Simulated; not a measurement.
# Sm2Se2, r2SCAN: a self-consistent calculation at fixed positions

Program: an electronic-structure code (development build), plane waves with its own PAW datasets. The cell is a known structure type with other elements put in, at an estimated volume. It was generated, and needn't be a real material.

## Input

Lengths are in Å, energies in eV and positions fractional. Keys for the starting density, mixing and convergence are left out.

```yaml
crystal:
  lattice:
    - [6.25106341, 3.12553171, 3.12553171]
    - [3.12553171, 6.25106341, 3.12553171]
    - [3.12553171, 3.12553171, 6.25106341]
  atoms:
    - { symbol: Sm, position: [0.0, 0.0, 0.0], spin: 6.0 }
    - { symbol: Sm, position: [0.5, 0.5, 0.5], spin: 6.0 }
    - { symbol: Se, position: [0.25, 0.25, 0.25] }
    - { symbol: Se, position: [0.75, 0.75, 0.75] }
kpoints:
  mp_grid: { grid: [5, 5, 5], shift: [0.0, 0.0, 0.0] }
magnetization:
  spin_polarized: true
scf:
  occupations: { method: fermi_dirac, width: 0.0181 }
hamiltonian:
  pseudopotentials: { kind: paw }
  xc: r2scan
basis:
  ecutwfc: 500
```

## Result

- Free energy: -27481.8915 eV per cell, -6870.4729 eV per atom (its zero depends on the PAW datasets)
- Energy extrapolated to zero smearing: -27481.8898 eV per cell
- Valence electrons: 64
- k-points at the start of the run: 19
- Spin: collinear
- Total spin moment of the cell: about 11.9 μB

Electrons near each atom are the smooth valence density's integral over a sphere (radii in Å: Sm 1.40, Se 1.40). The spheres may overlap, only waves up to 11 Å⁻¹ are summed, and the values aren't ionic charges. The spin moments are the program's own, from other spheres that don't overlap.

| Atom | Electrons | Spin moment, μB |
|---|---|---|
| Sm 1 | 13.72 | 5.79 |
| Sm 2 | 13.72 | 5.79 |
| Se 3 | 15.12 | -0.07 |
| Se 4 | 15.12 | -0.07 |

Long-wave Fourier components of the smooth valence density, as its integral over the cell times exp(-iG·r), in electrons:

| h k l | d, Å | Re | Im |
|---|---|---|---|
| 2 2 2 | 3.609 | -3.98 | 0.00 |
| 0 1 1 | 3.609 | -3.98 | 0.00 |
| 1 0 1 | 3.609 | -3.98 | 0.00 |
| 1 1 0 | 3.609 | -3.98 | 0.00 |
| 1 2 1 | 3.126 | 40.8 | 0.00 |
| 1 1 2 | 3.126 | 40.8 | 0.00 |
| 2 1 1 | 3.126 | 40.8 | 0.00 |
| 2 3 3 | 2.210 | 29.4 | 0.00 |
| 3 3 2 | 2.210 | 29.4 | 0.00 |
| 3 2 3 | 2.210 | 29.4 | 0.00 |
| 0 1 -1 | 2.210 | 29.4 | 0.00 |
| 1 0 -1 | 2.210 | 29.4 | 0.00 |
| 1 -1 0 | 2.210 | 29.4 | 0.00 |
| 3 4 3 | 1.885 | -4.99 | 0.00 |

This state isn't known to be the ground state. An open f shell has many self-consistent states, and a run often ends in a higher one.
